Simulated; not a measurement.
# In2V2Yb4, r2SCAN: a self-consistent calculation at fixed positions

Program: an electronic-structure code (development build), plane waves with its own PAW datasets. The cell is a known structure type with other elements put in, at an estimated volume. It was generated, and needn't be a real material.

## Input

Lengths are in Å, energies in eV and positions fractional. Keys for the starting density, mixing and convergence are left out.

```yaml
crystal:
  lattice:
    - [3.36936905, 0.0, 0.0]
    - [0.0, 3.36936905, 0.0]
    - [0.0, 0.0, 14.38914324]
  atoms:
    - { symbol: In, position: [0.0, 0.0, 0.25] }
    - { symbol: In, position: [0.0, 0.0, 0.75] }
    - { symbol: V, position: [0.0, 0.0, 0.0] }
    - { symbol: V, position: [0.0, 0.0, 0.5] }
    - { symbol: Yb, position: [0.5, 0.5, 0.1075] }
    - { symbol: Yb, position: [0.5, 0.5, 0.6075] }
    - { symbol: Yb, position: [0.5, 0.5, 0.3925] }
    - { symbol: Yb, position: [0.5, 0.5, 0.8925] }
kpoints:
  mp_grid: { grid: [5, 5, 2], shift: [0.0, 0.0, 0.5] }
magnetization:
  spin_polarized: true
scf:
  occupations: { method: cold, width: 0.0709 }
hamiltonian:
  pseudopotentials: { kind: paw }
  xc: r2scan
basis:
  ecutwfc: 500
```

## Result

- Free energy: -72280.3421 eV per cell, -9035.0428 eV per atom (its zero depends on the PAW datasets)
- Energy extrapolated to zero smearing: -72280.3498 eV per cell
- Valence electrons: 148
- k-points at the start of the run: 25 (the crystal's symmetry wasn't imposed)
- Spin: collinear
- Total spin moment of the cell: about 0.0 μB

Electrons near each atom are the smooth valence density's integral over a sphere (radii in Å: In 1.40, V 1.40, Yb 1.40). The spheres may overlap, only waves up to 11 Å⁻¹ are summed, and the values aren't ionic charges. The spin moments are the program's own, from other spheres that don't overlap.

| Atom | Electrons | Spin moment, μB |
|---|---|---|
| In 1 | 11.62 | 0.00 |
| In 2 | 11.62 | 0.00 |
| V 3 | 12.25 | -2.34 |
| V 4 | 12.25 | 2.34 |
| Yb 5 | 22.30 | -0.34 |
| Yb 6 | 22.30 | 0.34 |
| Yb 7 | 22.30 | 0.34 |
| Yb 8 | 22.30 | -0.34 |

Long-wave Fourier components of the smooth valence density, as its integral over the cell times exp(-iG·r), in electrons:

| h k l | d, Å | Re | Im |
|---|---|---|---|
| 0 0 2 | 7.195 | 19.9 | 0.00 |
| 0 0 4 | 3.597 | -29.1 | 0.00 |
| 0 1 0 | 3.369 | -35.2 | 0.00 |
| 1 0 0 | 3.369 | -35.2 | 0.00 |
| 0 1 2 | 3.051 | -13.0 | 0.00 |
| 0 1 -2 | 3.051 | -13.0 | 0.00 |
| 1 0 2 | 3.051 | -13.0 | 0.00 |
| 1 0 -2 | 3.051 | -13.0 | 0.00 |
| 0 1 4 | 2.459 | 78.3 | 0.00 |
| 0 1 -4 | 2.459 | 78.3 | 0.00 |
| 1 0 4 | 2.459 | 78.3 | 0.00 |
| 1 0 -4 | 2.459 | 78.3 | 0.00 |
| 0 0 6 | 2.398 | -32.3 | 0.00 |
| 1 1 0 | 2.382 | 81.5 | 0.00 |

This state isn't known to be the ground state.
